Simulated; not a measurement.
# Pt2Mn2Sb2, r2SCAN0: a self-consistent calculation at fixed positions

Program: an electronic-structure code (development build), plane waves with its own PAW datasets. The cell is strained, with displaced atoms. It was generated, and needn't be a real material.

## Input

Lengths are in Å, energies in eV and positions fractional. Keys for the starting density, mixing and convergence are left out.

```yaml
crystal:
  lattice:
    - [-3.013003, -0.074195, 3.079]
    - [3.075012, -0.11071, 3.141009]
    - [-0.036515, 6.223122, -0.184905]
  atoms:
    - { symbol: Pt, position: [0.989738, 0.480805, 0.259083], spin: 0.0 }
    - { symbol: Pt, position: [0.45726, 0.994598, 0.770062], spin: 0.0 }
    - { symbol: Mn, position: [0.051781, 0.020476, 0.019789], spin: 4.5 }
    - { symbol: Mn, position: [0.497239, 0.525197, 0.456952], spin: 4.5 }
    - { symbol: Sb, position: [0.038352, 0.994071, 0.474696], spin: 0.0 }
    - { symbol: Sb, position: [0.492548, 0.521493, 0.047718], spin: 0.0 }
kpoints:
  mp_grid: { grid: [4, 4, 3], shift: [0, 0, 0] }
magnetization:
  spin_polarized: true
scf:
  occupations: { method: cold, width: 0.1954 }
hamiltonian:
  pseudopotentials: { kind: paw }
  xc: r2scan0
basis:
  ecutwfc: 500
```

## Result

- Free energy: -45872.3053 eV per cell, -7645.3842 eV per atom (its zero depends on the PAW datasets)
- Energy extrapolated to zero smearing: -45872.3054 eV per cell
- Valence electrons: 96
- k-points at the start of the run: 26
- Spin: collinear
- Total spin moment of the cell: about 8.8 μB

Electrons near each atom are the smooth valence density's integral over a sphere (radii in Å: Pt 1.40, Mn 1.40, Sb 1.40). The spheres may overlap, only waves up to 11 Å⁻¹ are summed, and the values aren't ionic charges. The spin moments are the program's own, from other spheres that don't overlap.

| Atom | Electrons | Spin moment, μB |
|---|---|---|
| Pt 1 | 17.66 | 0.12 |
| Pt 2 | 17.22 | 0.10 |
| Mn 3 | 14.30 | 4.18 |
| Mn 4 | 14.30 | 4.21 |
| Sb 5 | 13.33 | -0.04 |
| Sb 6 | 13.40 | -0.07 |

Long-wave Fourier components of the smooth valence density, as its integral over the cell times exp(-iG·r), in electrons:

| h k l | d, Å | Re | Im |
|---|---|---|---|
| 0 0 1 | 6.215 | 1.08 | -11.2 |
| 0 1 0 | 4.391 | 0.24 | 1.08 |
| 1 0 0 | 4.305 | -0.50 | -10.2 |
| 0 1 -1 | 3.673 | 5.92 | -30.6 |
| 1 0 -1 | 3.595 | -3.21 | 19.5 |
| 0 1 1 | 3.505 | 3.57 | 25.4 |
| 1 0 1 | 3.485 | 3.22 | -23.0 |
| 0 0 2 | 3.107 | 13.2 | 4.67 |
| 1 1 0 | 3.105 | 16.1 | -14.2 |
| 1 -1 0 | 3.043 | 16.1 | -3.00 |
| 1 1 -1 | 2.846 | -1.20 | 4.92 |
| 1 -1 1 | 2.745 | 2.73 | -7.40 |
| 1 -1 -1 | 2.721 | -3.66 | 6.82 |
| 1 1 1 | 2.714 | -1.57 | -9.30 |

This state isn't known to be the ground state.
